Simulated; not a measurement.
# La3Mg3Tl3, a composed functional: a self-consistent calculation at fixed positions

Program: an electronic-structure code (development build), plane waves with its own PAW datasets. The cell is a slab in vacuum. It was generated, and needn't be a real material.

## Input

Lengths are in Å, energies in eV and positions fractional. Keys for the starting density, mixing and convergence are left out.

```yaml
crystal:
  lattice:
    - [9.378763, 0.0, 0.0]
    - [3.261304, 6.996346, 0.0]
    - [0.0, 0.0, 20.4744965]
  atoms:
    - { symbol: La, position: [0.216788, 0.316253, 0.52798518] }
    - { symbol: La, position: [0.528771, 0.516652, 0.4365193] }
    - { symbol: La, position: [0.596437, 0.960008, 0.42842286] }
    - { symbol: Mg, position: [0.063362, 0.724601, 0.41515062] }
    - { symbol: Mg, position: [0.899342, 0.201605, 0.47629805] }
    - { symbol: Mg, position: [0.558156, 0.864075, 0.58484938] }
    - { symbol: Tl, position: [0.204633, 0.965791, 0.52436933] }
    - { symbol: Tl, position: [0.784879, 0.56235, 0.50512804] }
    - { symbol: Tl, position: [0.58392, 0.191249, 0.54896861] }
kpoints:
  mp_grid: { grid: [2, 3, 1], shift: [0.5, 0.5, 0.0] }
magnetization:
  spin_polarized: false
scf:
  occupations: { method: fermi_dirac }
  lower_state_search: "off"
hamiltonian:
  pseudopotentials: { kind: paw }
  xc: { exchange: pbe, correlation: pbe }
efield:
  axis: 3
  dipole_correction: true
  amplitude: 0.11
basis:
  ecutwfc: 420
```

## Result

- Free energy: -58847.9524 eV per cell, -6538.6614 eV per atom (its zero depends on the PAW datasets)
- Energy extrapolated to zero smearing: -58847.7350 eV per cell
- Valence electrons: 102
- k-points at the start of the run: 3
- Spin: not polarised

Electrons near each atom are the smooth valence density's integral over a sphere (radii in Å: La 1.40, Mg 1.40, Tl 1.40). The spheres may overlap, only waves up to 11 Å⁻¹ are summed, and the values aren't ionic charges.

| Atom | Electrons |
|---|---|
| La 1 | 8.23 |
| La 2 | 8.21 |
| La 3 | 8.20 |
| Mg 4 | 8.68 |
| Mg 5 | 8.91 |
| Mg 6 | 8.80 |
| Tl 7 | 11.37 |
| Tl 8 | 11.46 |
| Tl 9 | 11.40 |

Long-wave Fourier components of the smooth valence density, as the integral over the cell of the density times exp(-iG·r), in electrons:

| h k l | d, Å | Re | Im |
|---|---|---|---|
| 0 0 1 | 20.474 | -94.6 | -2.19 |
| 0 0 2 | 10.237 | 74.8 | 2.73 |
| 1 0 0 | 8.501 | -11.8 | 9.32 |
| 1 0 1 | 7.851 | 11.0 | -14.0 |
| 1 0 -1 | 7.851 | 8.50 | -3.20 |
| 1 1 0 | 7.060 | -6.07 | -6.63 |
| 0 1 0 | 6.996 | 8.28 | -1.73 |
| 0 0 3 | 6.825 | -49.1 | -1.08 |
| 1 1 1 | 6.675 | 9.34 | 1.61 |
| 1 1 -1 | 6.675 | 0.87 | 13.7 |
| 0 1 1 | 6.620 | -2.07 | 8.42 |
| 0 1 -1 | 6.620 | -12.3 | -1.71 |
| 1 0 2 | 6.540 | -7.02 | 16.0 |
| 1 0 -2 | 6.540 | -1.74 | -2.70 |

This state isn't known to be the ground state.
